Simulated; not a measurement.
# Hg8I4O4, r2SCAN: a self-consistent calculation at fixed positions

Program: an electronic-structure code (development build), plane waves with its own PAW datasets. The cell is a known structure type with other elements put in, at an estimated volume, with no exact symmetry. It was generated, and needn't be a real material.

## Input

Lengths are in Å, energies in eV and positions fractional. Keys for the starting density, mixing and convergence are left out.

```yaml
crystal:
  lattice:
    - [0.10152157, 6.81726691, -0.10190316]
    - [8.51190287, -3.28063666, -0.1722899]
    - [1.47846272, 0.11542671, -6.47849393]
  atoms:
    - { symbol: Hg, position: [0.75387, 0.852833, 0.793294] }
    - { symbol: Hg, position: [0.92798, 0.137262, 0.728197] }
    - { symbol: Hg, position: [0.243951, 0.148148, 0.226064] }
    - { symbol: Hg, position: [0.101751, 0.870849, 0.249338] }
    - { symbol: Hg, position: [0.339888, 0.49295, 0.773659] }
    - { symbol: Hg, position: [0.868646, 0.506649, 0.698461] }
    - { symbol: Hg, position: [0.66534, 0.498864, 0.212746] }
    - { symbol: Hg, position: [0.148495, 0.477704, 0.301345] }
    - { symbol: I, position: [0.461218, 0.240291, 0.67956] }
    - { symbol: I, position: [0.228424, 0.753166, 0.810347] }
    - { symbol: I, position: [0.517577, 0.740006, 0.327599] }
    - { symbol: I, position: [0.788404, 0.243606, 0.178167] }
    - { symbol: O, position: [0.644338, 0.593463, 0.860301] }
    - { symbol: O, position: [0.045668, 0.407255, 0.627945] }
    - { symbol: O, position: [0.334446, 0.399659, 0.151034] }
    - { symbol: O, position: [0.943034, 0.591971, 0.347406] }
kpoints:
  mp_grid: { grid: [3, 2, 3], shift: [0.5, 0.5, 0.0] }
magnetization:
  spin_polarized: false
scf:
  occupations: { method: fermi_dirac }
  lower_state_search: "off"
hamiltonian:
  pseudopotentials: { kind: paw }
  xc: r2scan
basis:
  ecutwfc: 500
```

## Result

- Free energy: -143000.6785 eV per cell, -8937.5424 eV per atom (its zero depends on the PAW datasets)
- Energy extrapolated to zero smearing: -143000.6783 eV per cell
- Valence electrons: 252
- k-points at the start of the run: 9
- Spin: not polarised

Electrons near each atom are the smooth valence density's integral over a sphere (radii in Å: Hg 1.40, I 1.40, O 0.95). The spheres may overlap, only waves up to 11 Å⁻¹ are summed, and the values aren't ionic charges.

| Atom | Electrons |
|---|---|
| Hg 1 | 18.68 |
| Hg 2 | 18.65 |
| Hg 3 | 18.76 |
| Hg 4 | 18.66 |
| Hg 5 | 18.64 |
| Hg 6 | 18.95 |
| Hg 7 | 18.66 |
| Hg 8 | 18.94 |
| I 9 | 15.13 |
| I 10 | 15.15 |
| I 11 | 15.15 |
| I 12 | 15.15 |
| O 13 | 5.62 |
| O 14 | 5.81 |
| O 15 | 5.70 |
| O 16 | 5.68 |

Long-wave Fourier components of the smooth valence density, as the integral over the cell of the density times exp(-iG·r), in electrons:

| h k l | d, Å | Re | Im |
|---|---|---|---|
| 0 1 0 | 8.297 | -45.2 | -3.67 |
| 0 0 1 | 6.436 | -1.04 | -0.46 |
| 1 0 0 | 6.352 | 16.0 | -6.00 |
| 1 -1 0 | 6.254 | 14.4 | 3.16 |
| 0 1 1 | 5.831 | 3.14 | 3.34 |
| 1 0 1 | 4.823 | -28.5 | 3.88 |
| 1 -1 -1 | 4.643 | 37.2 | -2.54 |
| 0 1 -1 | 4.568 | 11.7 | 2.00 |
| 1 -1 1 | 4.342 | -13.7 | -2.90 |
| 1 1 0 | 4.341 | 10.0 | -5.47 |
| 1 0 -1 | 4.269 | 12.6 | 3.78 |
| 1 -2 0 | 4.248 | 18.4 | -1.13 |
| 0 2 0 | 4.148 | 6.48 | 1.24 |
| 1 1 1 | 4.016 | -9.65 | -1.02 |

This state isn't known to be the ground state.
